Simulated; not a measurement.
# Co2N2, r2SCAN: a self-consistent calculation at fixed positions

Program: an electronic-structure code (development build), plane waves with its own PAW datasets. The cell is a known structure type with other elements put in, at an estimated volume. It was generated, and needn't be a real material.

## Input

Lengths are in Å, energies in eV and positions fractional. Keys for the starting density, mixing and convergence are left out.

```yaml
crystal:
  lattice:
    - [4.15555288, 2.07777644, 2.07777644]
    - [2.07777644, 4.15555288, 2.07777644]
    - [2.07777644, 2.07777644, 4.15555288]
  symmetry: { detect: false, time_reversal: true }
  atoms:
    - { symbol: Co, position: [0.0, 0.0, 0.0], spin: 4.0 }
    - { symbol: Co, position: [0.5, 0.5, 0.5], spin: 4.0 }
    - { symbol: "N", position: [0.25, 0.25, 0.25] }
    - { symbol: "N", position: [0.75, 0.75, 0.75] }
kpoints:
  mp_grid: { grid: [7, 7, 7], shift: [0.0, 0.0, 0.0] }
magnetization:
  spin_polarized: true
scf:
  occupations: { method: fermi_dirac }
hamiltonian:
  pseudopotentials: { kind: paw }
  xc: r2scan
basis:
  ecutwfc: 500
```

## Result

- Free energy: -11030.9730 eV per cell, -2757.7433 eV per atom (its zero depends on the PAW datasets)
- Energy extrapolated to zero smearing: -11030.9465 eV per cell
- Valence electrons: 44
- k-points at the start of the run: 172
- Spin: collinear, with every site's spin moment under 0.01 μB

Electrons near each atom are the smooth valence density's integral over a sphere (radii in Å: Co 1.39, N 1.02). The spheres may overlap, only waves up to 11 Å⁻¹ are summed, and the values aren't ionic charges.

| Atom | Electrons |
|---|---|
| Co 1 | 17.01 |
| Co 2 | 17.01 |
| N 3 | 4.86 |
| N 4 | 4.86 |

Long-wave Fourier components of the smooth valence density, as its integral over the cell times exp(-iG·r), in electrons:

| h k l | d, Å | Re | Im |
|---|---|---|---|
| 1 0 1 | 2.399 | 16.6 | 0.00 |
| 1 1 0 | 2.399 | 16.6 | 0.00 |
| 2 2 2 | 2.399 | 16.6 | 0.00 |
| 0 1 1 | 2.399 | 16.6 | 0.00 |
| 1 1 2 | 2.078 | 24.1 | 0.00 |
| 2 1 1 | 2.078 | 24.1 | 0.00 |
| 1 2 1 | 2.078 | 24.1 | 0.00 |
| 3 2 3 | 1.469 | 15.7 | 0.00 |
| 0 1 -1 | 1.469 | 15.8 | 0.00 |
| 1 0 -1 | 1.469 | 15.8 | 0.00 |
| 1 -1 0 | 1.469 | 15.8 | 0.00 |
| 2 3 3 | 1.469 | 15.7 | 0.00 |
| 3 3 2 | 1.469 | 15.7 | 0.00 |
| 3 2 1 | 1.253 | 9.87 | 0.00 |

This state isn't known to be the ground state.
